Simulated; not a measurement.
# Co4Si2O8, r2SCAN: a self-consistent calculation at fixed positions

Program: an electronic-structure code (development build), plane waves with its own PAW datasets. The cell is a known structure type with other elements put in, at an estimated volume. It was generated, and needn't be a real material.

## Input

Lengths are in Å, energies in eV and positions fractional. Keys for the starting density, mixing and convergence are left out.

```yaml
crystal:
  lattice:
    - [0.0, 4.0986266, 4.0986266]
    - [4.0986266, 0.0, 4.0986266]
    - [4.0986266, 4.0986266, 0.0]
  atoms:
    - { symbol: Co, position: [0.625, 0.625, 0.625] }
    - { symbol: Co, position: [0.125, 0.625, 0.625] }
    - { symbol: Co, position: [0.625, 0.625, 0.125] }
    - { symbol: Co, position: [0.625, 0.125, 0.625] }
    - { symbol: Si, position: [0.0, 0.0, 0.0] }
    - { symbol: Si, position: [0.25, 0.25, 0.25] }
    - { symbol: O, position: [0.3688, 0.3688, 0.3688] }
    - { symbol: O, position: [0.3564, 0.8812, 0.8812] }
    - { symbol: O, position: [0.3688, 0.3688, 0.8936] }
    - { symbol: O, position: [0.8812, 0.3564, 0.8812] }
    - { symbol: O, position: [0.8936, 0.3688, 0.3688] }
    - { symbol: O, position: [0.8812, 0.8812, 0.8812] }
    - { symbol: O, position: [0.3688, 0.8936, 0.3688] }
    - { symbol: O, position: [0.8812, 0.8812, 0.3564] }
kpoints:
  mp_grid: { grid: [4, 4, 4], shift: [0.0, 0.0, 0.0] }
magnetization:
  spin_polarized: false
scf:
  occupations: { method: fermi_dirac }
  lower_state_search: "off"
hamiltonian:
  pseudopotentials: { kind: paw }
  xc: r2scan
basis:
  ecutwfc: 500
```

## Result

- Free energy: -26353.0024 eV per cell, -1882.3573 eV per atom (its zero depends on the PAW datasets)
- Energy extrapolated to zero smearing: -26352.7189 eV per cell
- Valence electrons: 124
- k-points at the start of the run: 8
- Spin: not polarised

Electrons near each atom are the smooth valence density's integral over a sphere (radii in Å: Co 1.39, Si 1.40, O 0.95). The spheres may overlap, only waves up to 11 Å⁻¹ are summed, and the values aren't ionic charges.

| Atom | Electrons |
|---|---|
| Co 1 | 16.62 |
| Co 2 | 16.62 |
| Co 3 | 16.62 |
| Co 4 | 16.62 |
| Si 5 | 6.24 |
| Si 6 | 6.24 |
| O 7 | 5.80 |
| O 8 | 5.80 |
| O 9 | 5.80 |
| O 10 | 5.80 |
| O 11 | 5.80 |
| O 12 | 5.80 |
| O 13 | 5.80 |
| O 14 | 5.80 |

Long-wave Fourier components of the smooth valence density, as its integral over the cell times exp(-iG·r), in electrons:

| h k l | d, Å | Re | Im |
|---|---|---|---|
| 0 0 1 | 4.733 | -16.9 | 16.9 |
| 0 1 0 | 4.733 | -16.9 | 16.9 |
| 1 0 0 | 4.733 | -16.9 | 16.9 |
| 1 1 1 | 4.733 | -16.9 | -16.9 |
| 0 1 -1 | 2.898 | 1.74 | 0.00 |
| 1 0 -1 | 2.898 | 1.74 | 0.00 |
| 1 1 2 | 2.898 | 1.74 | 0.00 |
| 1 2 1 | 2.898 | 1.74 | 0.00 |
| 1 -1 0 | 2.898 | 1.74 | 0.00 |
| 2 1 1 | 2.898 | 1.74 | 0.00 |
| 0 1 2 | 2.472 | 16.8 | 16.8 |
| 0 2 1 | 2.472 | 16.8 | 16.8 |
| 1 0 2 | 2.472 | 16.8 | 16.8 |
| 1 1 -1 | 2.472 | 16.8 | -16.8 |

This state isn't known to be the ground state.
